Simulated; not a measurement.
# Eu4Co8, PBE: a self-consistent calculation at fixed positions

Program: an electronic-structure code (development build), plane waves with its own PAW datasets. The cell is a known structure type with other elements put in, at an estimated volume. It was generated, and needn't be a real material.

## Input

Lengths are in Å, energies in eV and positions fractional. Keys for the starting density, mixing and convergence are left out.

```yaml
crystal:
  lattice:
    - [2.17674673, 3.77023473, 7.03655244]
    - [-2.17674673, 3.77023473, 0.0]
    - [2.17674673, 3.77023473, -7.03655244]
  atoms:
    - { symbol: Eu, position: [0.125, 0.0, 0.875] }
    - { symbol: Eu, position: [0.625, 0.0, 0.375] }
    - { symbol: Eu, position: [0.375, 0.0, 0.625] }
    - { symbol: Eu, position: [0.875, 0.0, 0.125] }
    - { symbol: Co, position: [0.18718, 0.3334, 0.14612] }
    - { symbol: Co, position: [0.68718, 0.3334, 0.64612] }
    - { symbol: Co, position: [0.10383, 0.6667, 0.56277] }
    - { symbol: Co, position: [0.60383, 0.6667, 0.06277] }
    - { symbol: Co, position: [0.39612, 0.3334, 0.93718] }
    - { symbol: Co, position: [0.89612, 0.3334, 0.43718] }
    - { symbol: Co, position: [0.31282, 0.6667, 0.35388] }
    - { symbol: Co, position: [0.81282, 0.6667, 0.85388] }
kpoints:
  mp_grid: { grid: [3, 5, 3], shift: [0.0, 0.0, 0.0] }
magnetization:
  spin_polarized: false
scf:
  occupations: { method: fermi_dirac }
hamiltonian:
  pseudopotentials: { kind: paw }
  xc: pbe
basis:
  ecutwfc: 420
```

## Result

- Free energy: -76045.3886 eV per cell, -6337.1157 eV per atom (its zero depends on the PAW datasets)
- Energy extrapolated to zero smearing: -76043.5274 eV per cell
- Valence electrons: 204
- k-points at the start of the run: 23
- Spin: not polarised

Electrons near each atom are the smooth valence density's integral over a sphere (radii in Å: Eu 1.40, Co 1.39). The spheres may overlap, only waves up to 11 Å⁻¹ are summed, and the values aren't ionic charges.

| Atom | Electrons |
|---|---|
| Eu 1 | 14.75 |
| Eu 2 | 14.75 |
| Eu 3 | 14.75 |
| Eu 4 | 14.75 |
| Co 5 | 16.43 |
| Co 6 | 16.43 |
| Co 7 | 16.43 |
| Co 8 | 16.43 |
| Co 9 | 16.43 |
| Co 10 | 16.43 |
| Co 11 | 16.43 |
| Co 12 | 16.43 |

Long-wave Fourier components of the smooth valence density, as its integral over the cell times exp(-iG·r), in electrons:

| h k l | d, Å | Re | Im |
|---|---|---|---|
| 1 0 1 | 3.770 | -9.85 | -0.01 |
| 0 1 0 | 3.770 | -9.87 | 0.02 |
| 1 1 1 | 3.770 | -9.85 | 0.01 |
| 2 0 -2 | 3.518 | 50.5 | 0.00 |
| 0 0 2 | 3.323 | 23.4 | 0.01 |
| 1 1 -1 | 3.323 | -23.4 | 0.01 |
| 2 0 0 | 3.323 | -23.4 | 0.00 |
| 1 -1 -1 | 3.323 | 23.4 | 0.01 |
| 2 1 0 | 3.323 | 23.4 | 0.00 |
| 0 1 2 | 3.323 | -23.4 | 0.01 |
| 1 0 -3 | 2.572 | -72.8 | 0.01 |
| 2 1 -2 | 2.572 | -72.8 | 0.01 |
| 2 -1 -2 | 2.572 | -72.8 | -0.01 |
| 3 0 -1 | 2.572 | -72.8 | 0.00 |

This state isn't known to be the ground state.
